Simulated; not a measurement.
# W2Cl8S2, PBEsol: a self-consistent calculation at fixed positions

Program: an electronic-structure code (development build), plane waves with its own PAW datasets. The cell is a slab in vacuum. It was generated, and needn't be a real material.

## Input

Lengths are in Å, energies in eV and positions fractional. Keys for the starting density, mixing and convergence are left out.

```yaml
crystal:
  lattice:
    - [8.256809, 0.0, 0.0]
    - [-1.730317, -6.900299, 0.0]
    - [0.0, 0.0, 22.09117582]
  atoms:
    - { symbol: W, position: [0.710454, 0.228693, 0.45278987] }
    - { symbol: W, position: [0.181667, 0.749494, 0.38683123] }
    - { symbol: Cl, position: [0.456505, 0.254368, 0.43167131] }
    - { symbol: Cl, position: [0.420022, 0.730847, 0.39794495] }
    - { symbol: Cl, position: [0.017475, 0.326834, 0.45284547] }
    - { symbol: Cl, position: [0.87906, 0.647091, 0.38476902] }
    - { symbol: S, position: [0.556015, 0.958403, 0.49747441] }
    - { symbol: S, position: [0.039264, 0.01187, 0.59581925] }
    - { symbol: Cl, position: [0.53471, 0.406905, 0.54512535] }
    - { symbol: Cl, position: [0.06434, 0.521873, 0.55800714] }
    - { symbol: Cl, position: [0.613214, 0.137649, 0.61523098] }
    - { symbol: Cl, position: [0.967627, 0.839595, 0.47697879] }
kpoints:
  mp_grid: { grid: [3, 3, 1], shift: [0.5, 0.0, 0.0] }
magnetization:
  spin_polarized: false
scf:
  occupations: { method: gaussian, width: 0.1258 }
  lower_state_search: "off"
hamiltonian:
  pseudopotentials: { kind: paw }
  xc: pbesol
efield:
  axis: 3
  dipole_correction: true
basis:
  ecutwfc: 420
```

## Result

- Free energy: -30757.6351 eV per cell, -2563.1363 eV per atom (its zero depends on the PAW datasets)
- Energy extrapolated to zero smearing: -30757.5087 eV per cell
- Valence electrons: 96
- k-points at the start of the run: 5
- Spin: not polarised

Electrons near each atom are the smooth valence density's integral over a sphere (radii in Å: W 1.40, Cl 1.28, S 1.32). The spheres may overlap, only waves up to 11 Å⁻¹ are summed, and the values aren't ionic charges.

| Atom | Electrons |
|---|---|
| W 1 | 12.24 |
| W 2 | 12.33 |
| Cl 3 | 6.27 |
| Cl 4 | 6.45 |
| Cl 5 | 6.11 |
| Cl 6 | 6.18 |
| S 7 | 5.13 |
| S 8 | 4.65 |
| Cl 9 | 5.97 |
| Cl 10 | 5.96 |
| Cl 11 | 5.93 |
| Cl 12 | 5.99 |

Long-wave Fourier components of the smooth valence density, as its integral over the cell times exp(-iG·r), in electrons:

| h k l | d, Å | Re | Im |
|---|---|---|---|
| 0 0 1 | 22.091 | -83.1 | -15.2 |
| 0 0 2 | 11.046 | 50.7 | 24.0 |
| 1 0 0 | 8.009 | 2.68 | 4.41 |
| 1 0 1 | 7.529 | -6.86 | -7.85 |
| 1 0 -1 | 7.529 | 3.14 | -3.22 |
| 0 0 3 | 7.364 | -14.2 | -23.8 |
| 0 1 0 | 6.900 | 0.08 | -1.60 |
| 0 1 1 | 6.587 | 11.7 | 8.85 |
| 0 1 -1 | 6.587 | -11.5 | -0.23 |
| 1 0 2 | 6.484 | 6.00 | 10.7 |
| 1 0 -2 | 6.484 | -6.11 | 5.59 |
| 1 -1 0 | 5.999 | -26.5 | -12.5 |
| 0 1 2 | 5.852 | -15.4 | -15.9 |
| 0 1 -2 | 5.852 | 14.7 | -4.86 |

This state isn't known to be the ground state.
